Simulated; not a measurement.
# PdIPrCs2Br4, a composed functional: a self-consistent calculation at fixed positions

Program: an electronic-structure code (development build), plane waves with its own PAW datasets. The cell is a crystal's, with a point defect. It was generated, and needn't be a real material.

## Input

Lengths are in Å, energies in eV and positions fractional. Keys for the starting density, mixing and convergence are left out.

```yaml
crystal:
  lattice:
    - [-4.220866, 4.232179, 4.417288]
    - [4.453069, -4.383087, 4.775279]
    - [4.197093, 4.359314, -4.558301]
  atoms:
    - { symbol: Pd, position: [0.026586, 0.017515, 0.00225] }
    - { symbol: I, position: [0.321737, 0.348294, 0.998509] }
    - { symbol: Pr, position: [0.656306, 0.637492, 0.999957] }
    - { symbol: Cs, position: [0.761661, 0.257598, 0.499302] }
    - { symbol: Cs, position: [0.268844, 0.733501, 0.490805] }
    - { symbol: Br, position: [0.194282, 0.181387, 0.380339] }
    - { symbol: Br, position: [0.182635, 0.792426, 0.97114] }
    - { symbol: Br, position: [0.827118, 0.796295, 0.596219] }
    - { symbol: Br, position: [0.784135, 0.198726, 0.976296] }
kpoints:
  mp_grid: { grid: [3, 3, 3], shift: [0.0, 0.0, 0.5] }
magnetization:
  spin_polarized: false
scf:
  occupations: { method: gaussian, width: 0.0751 }
  lower_state_search: "off"
hamiltonian:
  pseudopotentials: { kind: paw }
  xc: { exchange: slater, correlation: pbe }
basis:
  ecutwfc: 420
```

## Result

- Free energy: -42279.0470 eV per cell, -4697.6719 eV per atom (its zero depends on the PAW datasets)
- Energy extrapolated to zero smearing: -42278.9658 eV per cell
- Valence electrons: 94
- k-points at the start of the run: 14
- Spin: not polarised

Electrons near each atom are the smooth valence density's integral over a sphere (radii in Å: Pd 1.40, I 1.40, Pr 1.40, Cs 1.40, Br 1.40). The spheres may overlap, only waves up to 11 Å⁻¹ are summed, and the values aren't ionic charges.

| Atom | Electrons |
|---|---|
| Pd 1 | 17.54 |
| I 2 | 15.10 |
| Pr 3 | 10.33 |
| Cs 4 | 6.64 |
| Cs 5 | 6.64 |
| Br 6 | 6.14 |
| Br 7 | 6.11 |
| Br 8 | 6.04 |
| Br 9 | 6.00 |

Long-wave Fourier components of the smooth valence density, as its integral over the cell times exp(-iG·r), in electrons:

| h k l | d, Å | Re | Im |
|---|---|---|---|
| 0 1 0 | 6.456 | 7.21 | -5.91 |
| 0 1 -1 | 6.376 | 8.47 | -6.47 |
| 1 0 0 | 6.172 | 11.7 | -7.59 |
| 1 0 -1 | 6.141 | 10.6 | -8.10 |
| 1 -1 0 | 6.105 | 29.5 | -0.29 |
| 0 0 1 | 6.079 | 30.1 | 0.73 |
| 1 1 -1 | 4.590 | 14.4 | 0.01 |
| 1 -1 -1 | 4.321 | 30.2 | 1.18 |
| 1 -1 1 | 4.294 | 31.0 | -2.01 |
| 0 2 -1 | 3.777 | 18.3 | 2.97 |
| 1 1 0 | 3.685 | 15.8 | 0.40 |
| 1 -2 0 | 3.642 | -2.69 | 3.08 |
| 1 1 -2 | 3.642 | 14.9 | -1.18 |
| 1 -2 1 | 3.619 | -4.76 | 2.30 |

This state isn't known to be the ground state.
